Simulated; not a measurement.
# BN, PBE: a self-consistent calculation at fixed positions

Program: an electronic-structure code (development build), plane waves with its own PAW datasets. The system is an isolated atom, molecule or cluster in a periodic box.

## Input

Lengths are in Å, energies in eV and positions fractional. Keys for the starting density, mixing and convergence are left out.

```yaml
crystal:
  lattice:
    - [9.838872, 0.0, 0.0]
    - [0.0, 9.838872, 0.0]
    - [0.0, 0.0, 9.838872]
  atoms:
    - { symbol: B, position: [0.5, 0.5, 0.43698263], spin: 1.0 }
    - { symbol: "N", position: [0.5, 0.5, 0.56301737], spin: 1.0 }
kpoints:
  mp_grid: { grid: [1, 1, 1], shift: [0.0, 0.0, 0.0] }
magnetization:
  spin_polarized: true
scf:
  occupations: { method: fermi_dirac }
hamiltonian:
  pseudopotentials: { kind: paw }
  xc: pbe
basis:
  ecutwfc: 420
```

## Result

- Free energy: -533.4663 eV per cell, -266.7331 eV per atom (its zero depends on the PAW datasets)
- Energy extrapolated to zero smearing: -533.4330 eV per cell
- Valence electrons: 8
- k-points at the start of the run: 1 (the crystal's symmetry wasn't imposed)
- Spin: collinear
- Total spin moment of the cell: about 1.9 μB

Electrons near each atom are the smooth valence density's integral over a sphere (radii in Å: B 1.15, N 1.02). The spheres may overlap, only waves up to 11 Å⁻¹ are summed, and the values aren't ionic charges. The spin moments are the program's own, from other spheres that don't overlap.

| Atom | Electrons | Spin moment, μB |
|---|---|---|
| B 1 | 3.43 | 0.17 |
| N 2 | 4.84 | 0.28 |

Long-wave Fourier components of the smooth valence density, as its integral over the cell times exp(-iG·r), in electrons:

| h k l | d, Å | Re | Im |
|---|---|---|---|
| 0 0 1 | 9.839 | -6.93 | 1.02 |
| 0 1 0 | 9.839 | -7.59 | 0.00 |
| 1 0 0 | 9.839 | -7.53 | 0.00 |
| 0 1 1 | 6.957 | 6.59 | -1.00 |
| 0 1 -1 | 6.957 | 6.59 | 1.00 |
| 1 0 1 | 6.957 | 6.53 | -1.00 |
| 1 0 -1 | 6.957 | 6.53 | 1.00 |
| 1 1 0 | 6.957 | 7.15 | 0.00 |
| 1 -1 0 | 6.957 | 7.15 | 0.00 |
| 1 1 1 | 5.681 | -6.22 | 0.98 |
| 1 1 -1 | 5.681 | -6.22 | -0.98 |
| 1 -1 1 | 5.681 | -6.22 | 0.98 |
| 1 -1 -1 | 5.681 | -6.22 | -0.98 |
| 0 0 2 | 4.919 | 4.43 | -1.78 |

This state isn't known to be the ground state.
